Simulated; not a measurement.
# Se2La2, PBE: a self-consistent calculation at fixed positions

Program: an electronic-structure code (development build), plane waves with its own PAW datasets. The cell is a known structure type with other elements put in, at an estimated volume. It was generated, and needn't be a real material.

## Input

Lengths are in Å, energies in eV and positions fractional. Keys for the starting density, mixing and convergence are left out.

```yaml
crystal:
  lattice:
    - [5.568112, 0.0, 0.0]
    - [0.0, 3.451929, 0.0]
    - [0.0, 0.0, 6.017113]
  atoms:
    - { symbol: Se, position: [0.25, 0.5, 0.667] }
    - { symbol: Se, position: [0.75, 0.5, 0.333] }
    - { symbol: La, position: [0.25, 0.0, 0.167] }
    - { symbol: La, position: [0.75, 0.0, 0.833] }
kpoints:
  mp_grid: { grid: [3, 5, 3], shift: [0.5, 0.0, 0.0] }
magnetization:
  spin_polarized: false
scf:
  occupations: { method: cold, width: 0.1148 }
  lower_state_search: "off"
hamiltonian:
  pseudopotentials: { kind: paw }
  xc: pbe
basis:
  ecutwfc: 420
```

## Result

- Free energy: -23442.7090 eV per cell, -5860.6773 eV per atom (its zero depends on the PAW datasets)
- Energy extrapolated to zero smearing: -23442.7048 eV per cell
- Valence electrons: 54
- k-points at the start of the run: 12
- Spin: not polarised

Electrons near each atom are the smooth valence density's integral over a sphere (radii in Å: Se 1.40, La 1.40). The spheres may overlap, only waves up to 11 Å⁻¹ are summed, and the values aren't ionic charges.

| Atom | Electrons |
|---|---|
| Se 1 | 14.91 |
| Se 2 | 14.91 |
| La 3 | 8.23 |
| La 4 | 8.23 |

Long-wave Fourier components of the smooth valence density, as its integral over the cell times exp(-iG·r), in electrons:

| h k l | d, Å | Re | Im |
|---|---|---|---|
| 0 0 1 | 6.017 | -6.19 | 0.00 |
| 1 0 1 | 4.087 | 11.8 | 0.00 |
| 1 0 -1 | 4.087 | -11.8 | 0.00 |
| 0 1 0 | 3.452 | -14.0 | 0.00 |
| 0 0 2 | 3.009 | -15.1 | 0.00 |
| 0 1 1 | 2.994 | 14.7 | 0.00 |
| 0 1 -1 | 2.994 | 14.7 | 0.00 |
| 2 0 0 | 2.784 | -27.7 | 0.00 |
| 1 0 2 | 2.647 | -22.7 | 0.00 |
| 1 0 -2 | 2.647 | 22.7 | 0.00 |
| 1 1 1 | 2.637 | -22.5 | 0.00 |
| 1 1 -1 | 2.637 | 22.5 | 0.00 |
| 1 -1 1 | 2.637 | -22.5 | 0.00 |
| 1 -1 -1 | 2.637 | 22.5 | 0.00 |

This state isn't known to be the ground state.
